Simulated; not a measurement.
# Au2S8P2, PBEsol: a self-consistent calculation at fixed positions

Program: an electronic-structure code (development build), plane waves with its own PAW datasets. The cell is a crystal's, with a point defect. It was generated, and needn't be a real material.

## Input

Lengths are in Å, energies in eV and positions fractional. Keys for the starting density, mixing and convergence are left out.

```yaml
crystal:
  lattice:
    - [6.11385, -0.026104, -0.033845]
    - [1.312248, 6.81167, -0.004489]
    - [0.299371, 1.613373, 8.025215]
  atoms:
    - { symbol: Au, position: [0.390319, 0.274891, 0.376223] }
    - { symbol: S, position: [0.576708, 0.757227, 0.642586] }
    - { symbol: S, position: [0.054661, 0.029952, 0.698477] }
    - { symbol: S, position: [0.989973, 0.967135, 0.28954] }
    - { symbol: S, position: [0.159996, 0.54274, 0.671816] }
    - { symbol: S, position: [0.817897, 0.459806, 0.338788] }
    - { symbol: S, position: [0.979287, 0.006258, 0.99271] }
    - { symbol: Au, position: [0.500821, 0.501017, 0.513104] }
    - { symbol: S, position: [0.704327, 0.279184, 0.978043] }
    - { symbol: S, position: [0.26146, 0.715555, 0.035817] }
    - { symbol: P, position: [0.736431, 0.257047, 0.240995] }
    - { symbol: P, position: [0.259766, 0.752408, 0.755853] }
kpoints:
  mp_grid: { grid: [3, 3, 3], shift: [0.5, 0.5, 0.5] }
magnetization:
  spin_polarized: false
scf:
  occupations: { method: methfessel_paxton, width: 0.0177 }
  lower_state_search: "off"
hamiltonian:
  pseudopotentials: { kind: paw }
  xc: pbesol
basis:
  ecutwfc: 420
```

## Result

- Free energy: -34570.2908 eV per cell, -2880.8576 eV per atom (its zero depends on the PAW datasets)
- Energy extrapolated to zero smearing: -34570.2908 eV per cell
- Valence electrons: 96
- k-points at the start of the run: 14
- Spin: not polarised

Electrons near each atom are the smooth valence density's integral over a sphere (radii in Å: Au 1.40, S 1.32, P 1.39). The spheres may overlap, only waves up to 11 Å⁻¹ are summed, and the values aren't ionic charges.

| Atom | Electrons |
|---|---|
| Au 1 | 17.94 |
| S 2 | 5.34 |
| S 3 | 5.32 |
| S 4 | 5.13 |
| S 5 | 5.52 |
| S 6 | 5.58 |
| S 7 | 5.22 |
| Au 8 | 18.15 |
| S 9 | 5.28 |
| S 10 | 5.18 |
| P 11 | 5.27 |
| P 12 | 5.43 |

Long-wave Fourier components of the smooth valence density, as the integral over the cell of the density times exp(-iG·r), in electrons:

| h k l | d, Å | Re | Im |
|---|---|---|---|
| 0 0 1 | 8.026 | -25.4 | -6.85 |
| 0 1 0 | 6.683 | -16.3 | -11.6 |
| 1 0 0 | 6.008 | -17.3 | -8.83 |
| 0 1 1 | 5.721 | 1.76 | 9.20 |
| 1 1 0 | 4.939 | 30.8 | 9.72 |
| 1 0 -1 | 4.826 | 20.0 | 1.67 |
| 1 0 1 | 4.794 | 29.1 | 10.7 |
| 0 1 -1 | 4.699 | 39.9 | 6.96 |
| 1 1 1 | 4.498 | 11.2 | -1.08 |
| 1 -1 0 | 4.110 | 20.5 | -7.87 |
| 0 0 2 | 4.013 | 9.03 | 7.62 |
| 1 1 -1 | 3.965 | -6.07 | -8.48 |
| 1 -1 -1 | 3.862 | -11.6 | 10.1 |
| 0 1 2 | 3.786 | 6.20 | -1.82 |

This state isn't known to be the ground state.
